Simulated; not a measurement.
# Pr2Ni2Tl2O6, a composed functional: a self-consistent calculation at fixed positions

Program: an electronic-structure code (development build), plane waves with its own PAW datasets. The cell is a known structure type with other elements put in, at an estimated volume. It was generated, and needn't be a real material.

## Input

Lengths are in Å, energies in eV and positions fractional. Keys for the starting density, mixing and convergence are left out.

```yaml
crystal:
  lattice:
    - [0.0, 3.872314, 0.0]
    - [6.488102, -1.936157, 0.0]
    - [1.889808, 0.0, -6.975869]
  atoms:
    - { symbol: Pr, position: [0.65052, 0.30104, 0.91897] }
    - { symbol: Pr, position: [0.34948, 0.69896, 0.08103] }
    - { symbol: Ni, position: [0.00665, 0.0133, 0.22254] }
    - { symbol: Ni, position: [0.99335, 0.9867, 0.77746] }
    - { symbol: Tl, position: [0.35751, 0.71502, 0.56441] }
    - { symbol: Tl, position: [0.64249, 0.28498, 0.43559] }
    - { symbol: O, position: [0.8322, 0.6644, 0.867] }
    - { symbol: O, position: [0.1678, 0.3356, 0.133] }
    - { symbol: O, position: [0.4938, 0.9876, 0.8011] }
    - { symbol: O, position: [0.5062, 0.0124, 0.1989] }
    - { symbol: O, position: [0.1515, 0.303, 0.7199] }
    - { symbol: O, position: [0.8485, 0.697, 0.2801] }
kpoints:
  mp_grid: { grid: [5, 3, 3], shift: [0.0, 0.5, 0.5] }
magnetization:
  spin_polarized: false
scf:
  occupations: { method: fermi_dirac }
  lower_state_search: "off"
hamiltonian:
  pseudopotentials: { kind: paw }
  xc:
    exchange: { pbe: { weight: 1.0, kappa: 0.54, mu: 0.2575 } }
    correlation: pbe
basis:
  ecutwfc: 420
```

## Result

- Free energy: -52014.4436 eV per cell, -4334.5370 eV per atom (its zero depends on the PAW datasets)
- Energy extrapolated to zero smearing: -52014.0354 eV per cell
- Valence electrons: 124
- k-points at the start of the run: 23
- Spin: not polarised

Electrons near each atom are the smooth valence density's integral over a sphere (radii in Å: Pr 1.40, Ni 1.38, Tl 1.40, O 0.95). The spheres may overlap, only waves up to 11 Å⁻¹ are summed, and the values aren't ionic charges.

| Atom | Electrons |
|---|---|
| Pr 1 | 10.50 |
| Pr 2 | 10.50 |
| Ni 3 | 17.97 |
| Ni 4 | 17.97 |
| Tl 5 | 11.21 |
| Tl 6 | 11.21 |
| O 7 | 5.63 |
| O 8 | 5.63 |
| O 9 | 5.68 |
| O 10 | 5.68 |
| O 11 | 5.60 |
| O 12 | 5.60 |

Long-wave Fourier components of the smooth valence density, as its integral over the cell times exp(-iG·r), in electrons:

| h k l | d, Å | Re | Im |
|---|---|---|---|
| 0 0 1 | 6.976 | 13.0 | 0.00 |
| 0 1 0 | 6.262 | 23.7 | 0.00 |
| 0 1 1 | 5.417 | 5.47 | 0.00 |
| 0 1 -1 | 4.152 | 4.57 | 0.00 |
| 1 0 0 | 3.700 | 11.4 | 0.00 |
| 1 -1 0 | 3.700 | 11.4 | 0.00 |
| 0 0 2 | 3.488 | -26.7 | 0.00 |
| 0 1 2 | 3.455 | -26.7 | 0.00 |
| 1 0 1 | 3.378 | 6.61 | 0.00 |
| 1 -1 -1 | 3.378 | 6.61 | 0.00 |
| 0 2 1 | 3.185 | 3.25 | 0.00 |
| 1 0 -1 | 3.169 | 5.77 | 0.00 |
| 1 -1 1 | 3.169 | 5.77 | 0.00 |
| 0 2 0 | 3.131 | 2.07 | 0.00 |

This state isn't known to be the ground state.
